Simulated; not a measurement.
# O8Cu2Al4Co, r2SCAN: a self-consistent calculation at fixed positions

Program: an electronic-structure code (development build), plane waves with its own PAW datasets. The cell is a crystal's, with a point defect. It was generated, and needn't be a real material.

## Input

Lengths are in Å, energies in eV and positions fractional. Keys for the starting density, mixing and convergence are left out.

```yaml
crystal:
  lattice:
    - [-0.012959, 4.186871, 4.166138]
    - [4.119962, 0.077061, 4.076118]
    - [4.148537, 4.125426, 0.048486]
  atoms:
    - { symbol: O, position: [0.374214, 0.370729, 0.371621] }
    - { symbol: O, position: [0.376668, 0.877409, 0.875189] }
    - { symbol: O, position: [0.373271, 0.376126, 0.878941] }
    - { symbol: O, position: [0.872226, 0.375626, 0.877917] }
    - { symbol: O, position: [0.870326, 0.372231, 0.387355] }
    - { symbol: O, position: [0.873314, 0.877487, 0.875635] }
    - { symbol: O, position: [0.370492, 0.882057, 0.372745] }
    - { symbol: O, position: [0.875469, 0.881483, 0.371549] }
    - { symbol: Cu, position: [0.003254, 0.996298, 0.993306] }
    - { symbol: Cu, position: [0.24943, 0.246741, 0.249904] }
    - { symbol: Al, position: [0.628758, 0.62127, 0.623302] }
    - { symbol: Al, position: [0.123821, 0.618369, 0.628346] }
    - { symbol: Al, position: [0.62212, 0.634806, 0.119451] }
    - { symbol: Al, position: [0.621415, 0.12418, 0.633094] }
    - { symbol: Co, position: [0.053591, 0.337048, 0.01442] }
kpoints:
  mp_grid: { grid: [4, 4, 4], shift: [0.0, 0.0, 0.5] }
magnetization:
  spin_polarized: false
scf:
  occupations: { method: fermi_dirac }
  lower_state_search: "off"
hamiltonian:
  pseudopotentials: { kind: paw }
  xc: r2scan
basis:
  ecutwfc: 500
```

## Result

- Free energy: -25103.2392 eV per cell, -1673.5493 eV per atom (its zero depends on the PAW datasets)
- Energy extrapolated to zero smearing: -25103.1546 eV per cell
- Valence electrons: 115
- k-points at the start of the run: 32
- Spin: not polarised

Electrons near each atom are the smooth valence density's integral over a sphere (radii in Å: O 0.95, Cu 1.40, Al 1.40, Co 1.39). The spheres may overlap, only waves up to 11 Å⁻¹ are summed, and the values aren't ionic charges.

| Atom | Electrons |
|---|---|
| O 1 | 5.78 |
| O 2 | 5.81 |
| O 3 | 5.97 |
| O 4 | 6.20 |
| O 5 | 5.84 |
| O 6 | 5.82 |
| O 7 | 5.84 |
| O 8 | 5.79 |
| Cu 9 | 20.64 |
| Cu 10 | 21.22 |
| Al 11 | 2.61 |
| Al 12 | 3.23 |
| Al 13 | 2.86 |
| Al 14 | 2.73 |
| Co 15 | 20.12 |

Long-wave Fourier components of the smooth valence density, as its integral over the cell times exp(-iG·r), in electrons:

| h k l | d, Å | Re | Im |
|---|---|---|---|
| 1 0 0 | 4.819 | 28.9 | -20.1 |
| 1 1 1 | 4.798 | 2.27 | 7.38 |
| 0 0 1 | 4.723 | 29.8 | -15.5 |
| 0 1 0 | 4.679 | 8.15 | -27.5 |
| 0 1 1 | 4.141 | -8.71 | -10.7 |
| 1 0 1 | 4.116 | 12.3 | -5.56 |
| 1 1 0 | 4.095 | -11.1 | -9.32 |
| 2 1 1 | 2.953 | 16.5 | -2.57 |
| 1 0 -1 | 2.926 | 40.8 | -4.26 |
| 1 1 2 | 2.925 | 17.7 | -5.32 |
| 1 -1 0 | 2.913 | 26.0 | 11.1 |
| 1 2 1 | 2.897 | 28.0 | 13.4 |
| 0 1 -1 | 2.855 | 22.9 | -10.2 |
| 2 1 2 | 2.506 | 2.52 | -14.8 |

This state isn't known to be the ground state.
